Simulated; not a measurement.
# Ni3B6Yb2, PBE: a self-consistent calculation at fixed positions

Program: an electronic-structure code (development build), plane waves with its own PAW datasets. The cell is strained, with displaced atoms. It was generated, and needn't be a real material.

## Input

Lengths are in Å, energies in eV and positions fractional. Keys for the starting density, mixing and convergence are left out.

```yaml
crystal:
  lattice:
    - [3.777026, 4.19108, -0.045762]
    - [3.849623, -4.255433, -0.03321]
    - [0.03565, 0.005023, -3.522702]
  atoms:
    - { symbol: Ni, position: [0.238371, 0.227298, 0.996801] }
    - { symbol: Ni, position: [0.760136, 0.757704, 0.997604] }
    - { symbol: B, position: [0.387876, 0.082269, 0.497908] }
    - { symbol: B, position: [0.609915, 0.917005, 0.481634] }
    - { symbol: B, position: [0.080403, 0.385387, 0.48445] }
    - { symbol: B, position: [0.919116, 0.606006, 0.496508] }
    - { symbol: B, position: [0.377179, 0.377353, 0.492997] }
    - { symbol: B, position: [0.623809, 0.632653, 0.499468] }
    - { symbol: Yb, position: [0.272965, 0.721176, 0.990725] }
    - { symbol: Yb, position: [0.730098, 0.272338, 0.010164] }
    - { symbol: Ni, position: [0.004705, 0.997979, 0.501597] }
kpoints:
  mp_grid: { grid: [3, 3, 5], shift: [0.0, 0.0, 0.5] }
magnetization:
  spin_polarized: false
scf:
  occupations: { method: fermi_dirac }
  lower_state_search: "off"
hamiltonian:
  pseudopotentials: { kind: paw }
  xc: pbe
basis:
  ecutwfc: 420
```

## Result

- Free energy: -46049.2249 eV per cell, -4186.2932 eV per atom (its zero depends on the PAW datasets)
- Energy extrapolated to zero smearing: -46049.0415 eV per cell
- Valence electrons: 120
- k-points at the start of the run: 23
- Spin: not polarised

Electrons near each atom are the smooth valence density's integral over a sphere (radii in Å: Ni 1.38, B 1.15, Yb 1.40). The spheres may overlap, only waves up to 11 Å⁻¹ are summed, and the values aren't ionic charges.

| Atom | Electrons |
|---|---|
| Ni 1 | 18.33 |
| Ni 2 | 18.36 |
| B 3 | 3.30 |
| B 4 | 3.33 |
| B 5 | 3.31 |
| B 6 | 3.29 |
| B 7 | 3.37 |
| B 8 | 3.47 |
| Yb 9 | 22.18 |
| Yb 10 | 22.18 |
| Ni 11 | 18.01 |

Long-wave Fourier components of the smooth valence density, as its integral over the cell times exp(-iG·r), in electrons:

| h k l | d, Å | Re | Im |
|---|---|---|---|
| 0 1 0 | 5.708 | 9.97 | 0.24 |
| 1 0 0 | 5.612 | 10.1 | -0.43 |
| 1 -1 0 | 4.223 | 10.5 | -0.70 |
| 1 1 0 | 3.812 | 15.1 | -1.54 |
| 0 0 1 | 3.522 | 39.9 | 0.03 |
| 0 1 1 | 3.015 | -16.5 | 0.01 |
| 1 0 1 | 3.007 | -12.3 | 0.66 |
| 0 1 -1 | 2.980 | -12.5 | -0.34 |
| 1 0 -1 | 2.960 | -16.4 | 0.25 |
| 0 2 0 | 2.854 | -41.0 | -3.31 |
| 2 0 0 | 2.806 | -41.3 | -0.45 |
| 1 -1 1 | 2.709 | -17.4 | 0.98 |
| 1 -1 -1 | 2.701 | -16.7 | -0.49 |
| 1 -2 0 | 2.656 | 27.3 | -1.73 |

This state isn't known to be the ground state.
